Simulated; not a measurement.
# F6NaBiBa2, a composed functional: a self-consistent calculation at fixed positions

Program: an electronic-structure code (development build), plane waves with its own PAW datasets. The cell is a known structure type with other elements put in, at an estimated volume. It was generated, and needn't be a real material.

## Input

Lengths are in Å, energies in eV and positions fractional. Keys for the starting density, mixing and convergence are left out.

```yaml
crystal:
  lattice:
    - [0.0, 4.51009, 4.51009]
    - [4.51009, 0.0, 4.51009]
    - [4.51009, 4.51009, 0.0]
  atoms:
    - { symbol: F, position: [0.76, 0.24, 0.24] }
    - { symbol: F, position: [0.24, 0.76, 0.24] }
    - { symbol: F, position: [0.24, 0.76, 0.76] }
    - { symbol: F, position: [0.76, 0.24, 0.76] }
    - { symbol: F, position: [0.24, 0.24, 0.76] }
    - { symbol: F, position: [0.76, 0.76, 0.24] }
    - { symbol: Na, position: [0.5, 0.5, 0.5] }
    - { symbol: Bi, position: [0.0, 0.0, 0.0] }
    - { symbol: Ba, position: [0.25, 0.25, 0.25] }
    - { symbol: Ba, position: [0.75, 0.75, 0.75] }
kpoints:
  mp_grid: { grid: [4, 4, 4], shift: [0.0, 0.0, 0.0] }
magnetization:
  spin_polarized: false
scf:
  occupations: { method: methfessel_paxton, width: 0.092 }
  lower_state_search: "off"
hamiltonian:
  pseudopotentials: { kind: paw }
  xc: { exchange: r2scan, correlation: pbe }
basis:
  ecutwfc: 500
```

## Result

- Free energy: -30692.0363 eV per cell, -3069.2036 eV per atom (its zero depends on the PAW datasets)
- Energy extrapolated to zero smearing: -30692.0349 eV per cell
- Valence electrons: 86
- k-points at the start of the run: 8
- Spin: not polarised

Electrons near each atom are the smooth valence density's integral over a sphere (radii in Å: F 0.96, Na 1.40, Bi 1.40, Ba 1.40). The spheres may overlap, only waves up to 11 Å⁻¹ are summed, and the values aren't ionic charges.

| Atom | Electrons |
|---|---|
| F 1 | 6.76 |
| F 2 | 6.76 |
| F 3 | 6.76 |
| F 4 | 6.76 |
| F 5 | 6.76 |
| F 6 | 6.76 |
| Na 7 | 8.37 |
| Bi 8 | 12.95 |
| Ba 9 | 7.35 |
| Ba 10 | 7.35 |

Long-wave Fourier components of the smooth valence density, as its integral over the cell times exp(-iG·r), in electrons:

| h k l | d, Å | Re | Im |
|---|---|---|---|
| 0 0 1 | 5.208 | 6.16 | 0.00 |
| 0 1 0 | 5.208 | 6.16 | 0.00 |
| 1 0 0 | 5.208 | 6.16 | 0.00 |
| 1 1 1 | 5.208 | 6.16 | 0.00 |
| 0 1 1 | 4.510 | 19.6 | 0.00 |
| 1 0 1 | 4.510 | 19.6 | 0.00 |
| 1 1 0 | 4.510 | 19.6 | 0.00 |
| 0 1 -1 | 3.189 | 11.5 | 0.00 |
| 1 0 -1 | 3.189 | 11.5 | 0.00 |
| 1 1 2 | 3.189 | 11.5 | 0.00 |
| 1 2 1 | 3.189 | 11.5 | 0.00 |
| 1 -1 0 | 3.189 | 11.5 | 0.00 |
| 2 1 1 | 3.189 | 11.5 | 0.00 |
| 0 1 2 | 2.720 | 0.04 | 0.00 |

This state isn't known to be the ground state.
